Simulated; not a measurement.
# Ti2N2Sr2, a composed functional: a self-consistent calculation at fixed positions

Program: an electronic-structure code (development build), plane waves with its own PAW datasets. The cell is a known structure type with other elements put in, at an estimated volume. It was generated, and needn't be a real material.

## Input

Lengths are in Å, energies in eV and positions fractional. Keys for the starting density, mixing and convergence are left out.

```yaml
crystal:
  lattice:
    - [3.998206, 0.0, 0.0]
    - [0.0, 3.409726, 0.0]
    - [0.0, 0.0, 8.48308]
  atoms:
    - { symbol: Ti, position: [0.0, 0.5, 0.08] }
    - { symbol: Ti, position: [0.5, 0.0, 0.92] }
    - { symbol: "N", position: [0.0, 0.0, 0.95] }
    - { symbol: "N", position: [0.5, 0.5, 0.05] }
    - { symbol: Sr, position: [0.0, 0.0, 0.33] }
    - { symbol: Sr, position: [0.5, 0.5, 0.67] }
kpoints:
  mp_grid: { grid: [5, 5, 2], shift: [0.5, 0.5, 0.5] }
magnetization:
  spin_polarized: false
scf:
  occupations: { method: fermi_dirac }
  lower_state_search: "off"
hamiltonian:
  pseudopotentials: { kind: paw }
  xc:
    exchange: { pbe: { weight: 1.0, kappa: 0.763, mu: 0.1945 } }
    correlation: pbe
basis:
  ecutwfc: 420
```

## Result

- Free energy: -12806.3883 eV per cell, -2134.3980 eV per atom (its zero depends on the PAW datasets)
- Energy extrapolated to zero smearing: -12806.2745 eV per cell
- Valence electrons: 54
- k-points at the start of the run: 9
- Spin: not polarised

Electrons near each atom are the smooth valence density's integral over a sphere (radii in Å: Ti 1.40, N 1.02, Sr 1.40). The spheres may overlap, only waves up to 11 Å⁻¹ are summed, and the values aren't ionic charges.

| Atom | Electrons |
|---|---|
| Ti 1 | 11.73 |
| Ti 2 | 11.73 |
| N 3 | 4.95 |
| N 4 | 4.95 |
| Sr 5 | 8.24 |
| Sr 6 | 8.24 |

Long-wave Fourier components of the smooth valence density, as its integral over the cell times exp(-iG·r), in electrons:

| h k l | d, Å | Re | Im |
|---|---|---|---|
| 0 0 1 | 8.483 | 20.1 | 0.00 |
| 0 0 2 | 4.242 | 9.74 | 0.00 |
| 1 0 1 | 3.617 | 0.00 | -15.5 |
| 1 0 -1 | 3.617 | 0.00 | 15.5 |
| 0 1 1 | 3.164 | 0.00 | 1.27 |
| 0 1 -1 | 3.164 | 0.00 | -1.27 |
| 1 0 2 | 2.909 | 0.00 | -0.53 |
| 1 0 -2 | 2.909 | 0.00 | 0.53 |
| 0 0 3 | 2.828 | 13.3 | 0.00 |
| 0 1 2 | 2.658 | 0.00 | 21.3 |
| 0 1 -2 | 2.658 | 0.00 | -21.3 |
| 1 1 0 | 2.594 | 0.69 | 0.00 |
| 1 -1 0 | 2.594 | 0.69 | 0.00 |
| 1 1 1 | 2.481 | -8.87 | 0.00 |

This state isn't known to be the ground state.
